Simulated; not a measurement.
# Al2Br6, a composed functional: a self-consistent calculation at fixed positions

Program: an electronic-structure code (development build), plane waves with its own PAW datasets. The cell is a known structure type with other elements put in, at an estimated volume. It was generated, and needn't be a real material.

## Input

Lengths are in Å, energies in eV and positions fractional. Keys for the starting density, mixing and convergence are left out.

```yaml
crystal:
  lattice:
    - [3.204364, 5.539433, 0.0]
    - [3.204364, -5.539433, 0.0]
    - [2.099335, 0.0, -5.924722]
  atoms:
    - { symbol: Al, position: [0.16643, 0.83357, 0.5] }
    - { symbol: Al, position: [0.83357, 0.16643, 0.5] }
    - { symbol: Br, position: [0.57835, 0.93139, 0.2605] }
    - { symbol: Br, position: [0.06861, 0.42165, 0.7395] }
    - { symbol: Br, position: [0.42165, 0.06861, 0.7395] }
    - { symbol: Br, position: [0.93139, 0.57835, 0.2605] }
    - { symbol: Br, position: [0.77688, 0.77688, 0.74341] }
    - { symbol: Br, position: [0.22312, 0.22312, 0.25659] }
kpoints:
  mp_grid: { grid: [2, 2, 2], shift: [0, 0, 0] }
magnetization:
  spin_polarized: false
scf:
  occupations: { method: fermi_dirac }
hamiltonian:
  pseudopotentials: { kind: paw }
  xc: { exchange: pbe, correlation: pbe, exx: { coeff: 0.406 } }
basis:
  ecutwfc: 420
```

## Result

The hybrid ran on the mesh above. Its free energy and density were then corrected to a 4×4×3 mesh, by adding the change that a PBE run showed between the two meshes.

- Free energy: -17802.7944 eV per cell, -2225.3493 eV per atom (its zero depends on the PAW datasets)
- Valence electrons: 48
- k-points at the start of the run: 6
- Spin: not polarised

Electrons near each atom are the smooth valence density's integral over a sphere (radii in Å: Al 1.40, Br 1.40). The spheres may overlap, only waves up to 11 Å⁻¹ are summed, and the values aren't ionic charges.

| Atom | Electrons |
|---|---|
| Al 1 | 2.06 |
| Al 2 | 2.06 |
| Br 3 | 6.16 |
| Br 4 | 6.16 |
| Br 5 | 6.16 |
| Br 6 | 6.16 |
| Br 7 | 6.16 |
| Br 8 | 6.16 |

Long-wave Fourier components of the smooth valence density, as the integral over the cell of the density times exp(-iG·r), in electrons:

| h k l | d, Å | Re | Im |
|---|---|---|---|
| 0 0 1 | 5.925 | -5.58 | 0.00 |
| 1 -1 0 | 5.539 | -3.84 | 0.00 |
| 0 1 0 | 5.304 | 3.59 | 0.00 |
| 1 0 0 | 5.304 | 3.59 | 0.00 |
| 0 1 1 | 4.694 | -2.29 | 0.00 |
| 1 0 1 | 4.694 | -2.29 | 0.00 |
| 1 -1 1 | 4.046 | 1.26 | 0.00 |
| 1 -1 -1 | 4.046 | 1.26 | 0.00 |
| 0 1 -1 | 3.477 | 0.02 | 0.00 |
| 1 0 -1 | 3.477 | 0.02 | 0.00 |
| 1 -2 0 | 3.151 | -0.22 | 0.00 |
| 2 -1 0 | 3.151 | -0.22 | 0.00 |
| 1 1 1 | 3.150 | -1.12 | 0.00 |
| 1 1 0 | 3.020 | -16.2 | 0.00 |

This state isn't known to be the ground state.
